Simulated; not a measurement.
# BiSb2Tl, a composed functional: a self-consistent calculation at fixed positions

Program: an electronic-structure code (development build), plane waves with its own PAW datasets. The cell is a known structure type with other elements put in, at an estimated volume. It was generated, and needn't be a real material.

## Input

Lengths are in Å, energies in eV and positions fractional. Keys for the starting density, mixing and convergence are left out.

```yaml
crystal:
  lattice:
    - [1.243021, -4.292506, 0.0]
    - [1.243021, -1.966276, -3.815674]
    - [8.033091, 0.0, 0.0]
  atoms:
    - { symbol: Bi, position: [0.5, 0.5, 0.5] }
    - { symbol: Sb, position: [0.75, 0.75, 0.75] }
    - { symbol: Sb, position: [0.25, 0.25, 0.25] }
    - { symbol: Tl, position: [0.0, 0.0, 0.0] }
kpoints:
  mp_grid: { grid: [3, 3, 2], shift: [0, 0, 0] }
magnetization:
  spin_polarized: false
scf:
  occupations: { method: fermi_dirac }
hamiltonian:
  pseudopotentials: { kind: paw }
  xc:
    exchange: pbe
    correlation: pbe
    exx: { coeff: 0.307, omega: 0.322 }
basis:
  ecutwfc: 420
```

## Result

The hybrid ran on the mesh above. Its free energy and density were then corrected to a 5×5×3 mesh, by adding the change that a PBE run showed between the two meshes.

- Free energy: -36828.3900 eV per cell, -9207.0975 eV per atom (its zero depends on the PAW datasets)
- Valence electrons: 58
- k-points at the start of the run: 8
- Spin: not polarised

Electrons near each atom are the smooth valence density's integral over a sphere (radii in Å: Bi 1.40, Sb 1.40, Tl 1.40). The spheres may overlap, only waves up to 11 Å⁻¹ are summed, and the values aren't ionic charges.

| Atom | Electrons |
|---|---|
| Bi 1 | 12.71 |
| Sb 2 | 12.96 |
| Sb 3 | 12.96 |
| Tl 4 | 11.22 |

Long-wave Fourier components of the smooth valence density, as its integral over the cell times exp(-iG·r), in electrons:

| h k l | d, Å | Re | Im |
|---|---|---|---|
| 0 0 1 | 7.607 | -1.72 | 0.00 |
| 0 1 0 | 3.816 | -1.21 | 0.00 |
| 1 0 0 | 3.816 | -1.21 | 0.00 |
| 1 1 1 | 3.816 | -1.21 | 0.00 |
| 0 0 2 | 3.804 | -2.70 | 0.00 |
| 0 1 1 | 3.665 | -2.72 | 0.00 |
| 1 1 0 | 3.665 | -2.74 | 0.00 |
| 1 0 1 | 3.665 | -2.72 | 0.00 |
| 0 1 -1 | 3.203 | 34.4 | 0.00 |
| 1 1 2 | 3.203 | 34.3 | 0.00 |
| 1 0 -1 | 3.203 | 34.4 | 0.00 |
| 0 1 2 | 2.952 | -0.94 | 0.00 |
| 1 0 2 | 2.952 | -0.94 | 0.00 |
| 1 1 -1 | 2.952 | -0.93 | 0.00 |

This state isn't known to be the ground state.
